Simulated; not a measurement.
# Bi4Cl2O3I, r2SCAN: a self-consistent calculation at fixed positions

Program: an electronic-structure code (development build), plane waves with its own PAW datasets. The cell is a crystal's, with a point defect. It was generated, and needn't be a real material.

## Input

Lengths are in Å, energies in eV and positions fractional. Keys for the starting density, mixing and convergence are left out.

```yaml
crystal:
  lattice:
    - [-6.042496, -0.00735, 0.012467]
    - [-0.007282, -5.92809, -0.027617]
    - [3.007484, 0.03445, 6.648214]
  atoms:
    - { symbol: Bi, position: [0.388607, 0.779514, 0.759205] }
    - { symbol: Bi, position: [0.611777, 0.260751, 0.225922] }
    - { symbol: Bi, position: [0.093038, 0.707816, 0.193866] }
    - { symbol: Bi, position: [0.90765, 0.237809, 0.8201] }
    - { symbol: Cl, position: [0.729775, 0.747099, 0.457551] }
    - { symbol: Cl, position: [0.250855, 0.241699, 0.483571] }
    - { symbol: O, position: [0.740933, 0.989252, 0.022808] }
    - { symbol: O, position: [0.237058, 0.495721, 0.988214] }
    - { symbol: I, position: [0.287894, 0.978845, 0.029249] }
    - { symbol: O, position: [0.761219, 0.497472, 0.016132] }
kpoints:
  mp_grid: { grid: [3, 3, 3], shift: [0.5, 0.5, 0.5] }
magnetization:
  spin_polarized: false
scf:
  occupations: { method: gaussian, width: 0.023 }
  lower_state_search: "off"
hamiltonian:
  pseudopotentials: { kind: paw }
  xc: r2scan
basis:
  ecutwfc: 500
```

## Result

- Free energy: -61038.1080 eV per cell, -6103.8108 eV per atom (its zero depends on the PAW datasets)
- Energy extrapolated to zero smearing: -61038.1067 eV per cell
- Valence electrons: 109
- k-points at the start of the run: 14
- Spin: not polarised

Electrons near each atom are the smooth valence density's integral over a sphere (radii in Å: Bi 1.40, Cl 1.28, O 0.95, I 1.40). The spheres may overlap, only waves up to 11 Å⁻¹ are summed, and the values aren't ionic charges.

| Atom | Electrons |
|---|---|
| Bi 1 | 12.68 |
| Bi 2 | 12.69 |
| Bi 3 | 12.74 |
| Bi 4 | 12.64 |
| Cl 5 | 6.15 |
| Cl 6 | 6.14 |
| O 7 | 5.51 |
| O 8 | 5.53 |
| I 9 | 15.58 |
| O 10 | 5.52 |

Long-wave Fourier components of the smooth valence density, as its integral over the cell times exp(-iG·r), in electrons:

| h k l | d, Å | Re | Im |
|---|---|---|---|
| 0 0 1 | 6.654 | 32.1 | -6.24 |
| 0 1 0 | 5.928 | 8.03 | 1.51 |
| 1 0 0 | 5.511 | -1.92 | -8.22 |
| 1 0 -1 | 5.493 | 0.35 | -6.90 |
| 0 1 -1 | 4.447 | 7.01 | -3.06 |
| 0 1 1 | 4.406 | 5.89 | 3.03 |
| 1 1 -1 | 4.042 | -17.6 | -8.30 |
| 1 -1 0 | 4.039 | -21.6 | -5.61 |
| 1 1 0 | 4.033 | 8.83 | -8.03 |
| 1 -1 -1 | 4.017 | 10.1 | -5.61 |
| 1 0 1 | 3.583 | 5.50 | -4.70 |
| 1 0 -2 | 3.569 | 7.29 | -8.32 |
| 0 0 2 | 3.327 | 2.67 | -3.12 |
| 1 -1 1 | 3.075 | -40.7 | -4.54 |

This state isn't known to be the ground state.
